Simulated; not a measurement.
# C4O4, PBE: a self-consistent calculation at fixed positions

Program: an electronic-structure code (development build), plane waves with its own PAW datasets. The cell is strained, with displaced atoms. It was generated, and needn't be a real material.

## Input

Lengths are in Å, energies in eV and positions fractional. Keys for the starting density, mixing and convergence are left out.

```yaml
crystal:
  lattice:
    - [5.62602326, 0.00618609, 0.00917154]
    - [0.00618609, 5.62594411, -0.00751711]
    - [0.00917154, -0.00751711, 5.62278249]
  atoms:
    - { symbol: C, position: [0.95365459, 0.96474516, 0.96233967] }
    - { symbol: C, position: [0.53884793, 0.04192953, 0.47115297] }
    - { symbol: C, position: [0.43894697, 0.542298, 0.04374841] }
    - { symbol: C, position: [0.04544724, 0.45827875, 0.55068981] }
    - { symbol: O, position: [0.04630178, 0.08152512, 0.0760759] }
    - { symbol: O, position: [0.43406823, 0.90582862, 0.57469135] }
    - { symbol: O, position: [0.56889825, 0.44431139, 0.92772317] }
    - { symbol: O, position: [0.91435708, 0.5704905, 0.45009796] }
kpoints:
  mp_grid: { grid: [3, 3, 3], shift: [0.0, 0.0, 0.5] }
magnetization:
  spin_polarized: false
scf:
  occupations: { method: fermi_dirac, width: 0.0682 }
  lower_state_search: "off"
hamiltonian:
  pseudopotentials: { kind: paw }
  xc: pbe
basis:
  ecutwfc: 420
```

## Result

- Free energy: -3266.0290 eV per cell, -408.2536 eV per atom (its zero depends on the PAW datasets)
- Energy extrapolated to zero smearing: -3266.0290 eV per cell
- Valence electrons: 40
- k-points at the start of the run: 14
- Spin: not polarised

Electrons near each atom are the smooth valence density's integral over a sphere (radii in Å: C 1.06, O 0.95). The spheres may overlap, only waves up to 11 Å⁻¹ are summed, and the values aren't ionic charges.

| Atom | Electrons |
|---|---|
| C 1 | 5.19 |
| C 2 | 4.75 |
| C 3 | 4.79 |
| C 4 | 4.77 |
| O 5 | 6.15 |
| O 6 | 5.99 |
| O 7 | 6.01 |
| O 8 | 6.00 |

Long-wave Fourier components of the smooth valence density, as its integral over the cell times exp(-iG·r), in electrons:

| h k l | d, Å | Re | Im |
|---|---|---|---|
| 1 0 0 | 5.626 | 0.05 | 0.90 |
| 0 1 0 | 5.626 | -0.76 | 0.72 |
| 0 0 1 | 5.623 | -0.32 | 1.00 |
| 1 0 1 | 3.983 | 0.45 | -4.93 |
| 1 1 0 | 3.982 | 0.81 | -5.36 |
| 0 1 -1 | 3.982 | 1.08 | -4.61 |
| 1 -1 0 | 3.974 | 0.59 | -2.29 |
| 0 1 1 | 3.972 | -0.62 | -6.05 |
| 1 0 -1 | 3.970 | 0.47 | 4.60 |
| 1 -1 1 | 3.252 | 21.7 | -0.56 |
| 1 1 1 | 3.251 | 21.9 | 1.00 |
| 1 1 -1 | 3.249 | 21.4 | 0.63 |
| 1 -1 -1 | 3.239 | 21.1 | 3.13 |
| 2 0 0 | 2.813 | 17.3 | 1.73 |

This state isn't known to be the ground state.
